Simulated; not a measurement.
# KI4P3, PBE: a self-consistent calculation at fixed positions

Program: an electronic-structure code (development build), plane waves with its own PAW datasets. The cell is a known structure type with other elements put in, then strained and with its atoms displaced. It was generated, and needn't be a real material.

## Input

Lengths are in Å, energies in eV and positions fractional. Keys for the starting density, mixing and convergence are left out.

```yaml
crystal:
  lattice:
    - [4.895833, 0.004076, -0.008128]
    - [-2.444387, 4.239634, 0.000238]
    - [-2.46876, 1.399882, 13.304472]
  atoms:
    - { symbol: K, position: [0.484643, 0.538521, 0.494829] }
    - { symbol: I, position: [0.07519, 0.885906, 0.272668] }
    - { symbol: I, position: [0.935872, 0.088954, 0.723258] }
    - { symbol: I, position: [0.321823, 0.715164, 0.91603] }
    - { symbol: I, position: [0.759289, 0.383788, 0.092586] }
    - { symbol: P, position: [0.284843, 0.747916, 0.67207] }
    - { symbol: P, position: [0.760085, 0.288475, 0.323553] }
    - { symbol: P, position: [0.990497, 0.960106, 0.010388] }
kpoints:
  mp_grid: { grid: [4, 4, 2], shift: [0.0, 0.0, 0.5] }
magnetization:
  spin_polarized: false
scf:
  occupations: { method: fermi_dirac }
  lower_state_search: "off"
hamiltonian:
  pseudopotentials: { kind: paw }
  xc: pbe
basis:
  ecutwfc: 420
```

## Result

- Free energy: -33852.5366 eV per cell, -4231.5671 eV per atom (its zero depends on the PAW datasets)
- Energy extrapolated to zero smearing: -33852.4251 eV per cell
- Valence electrons: 92
- k-points at the start of the run: 16
- Spin: not polarised

Electrons near each atom are the smooth valence density's integral over a sphere (radii in Å: K 1.40, I 1.40, P 1.39). The spheres may overlap, only waves up to 11 Å⁻¹ are summed, and the values aren't ionic charges.

| Atom | Electrons |
|---|---|
| K 1 | 7.80 |
| I 2 | 15.03 |
| I 3 | 14.97 |
| I 4 | 14.98 |
| I 5 | 15.04 |
| P 6 | 4.05 |
| P 7 | 4.14 |
| P 8 | 3.97 |

Long-wave Fourier components of the smooth valence density, as its integral over the cell times exp(-iG·r), in electrons:

| h k l | d, Å | Re | Im |
|---|---|---|---|
| 0 0 1 | 13.302 | 14.7 | -1.46 |
| 0 0 2 | 6.651 | -8.32 | -1.55 |
| 0 0 3 | 4.434 | 11.9 | -0.29 |
| 0 1 0 | 4.219 | 3.90 | 7.86 |
| 1 0 0 | 4.218 | 14.3 | -0.01 |
| 1 -1 -1 | 4.215 | 13.4 | -5.55 |
| 1 0 -1 | 4.154 | -5.58 | 5.10 |
| 0 1 1 | 4.147 | -5.26 | 8.21 |
| 1 -1 0 | 4.143 | -3.94 | -0.66 |
| 0 1 -1 | 3.906 | -3.29 | -2.86 |
| 1 -1 -2 | 3.903 | -0.54 | 4.57 |
| 1 0 1 | 3.900 | 8.14 | -2.00 |
| 1 0 -2 | 3.753 | -45.1 | 5.50 |
| 0 1 2 | 3.743 | -43.3 | 7.10 |

This state isn't known to be the ground state.
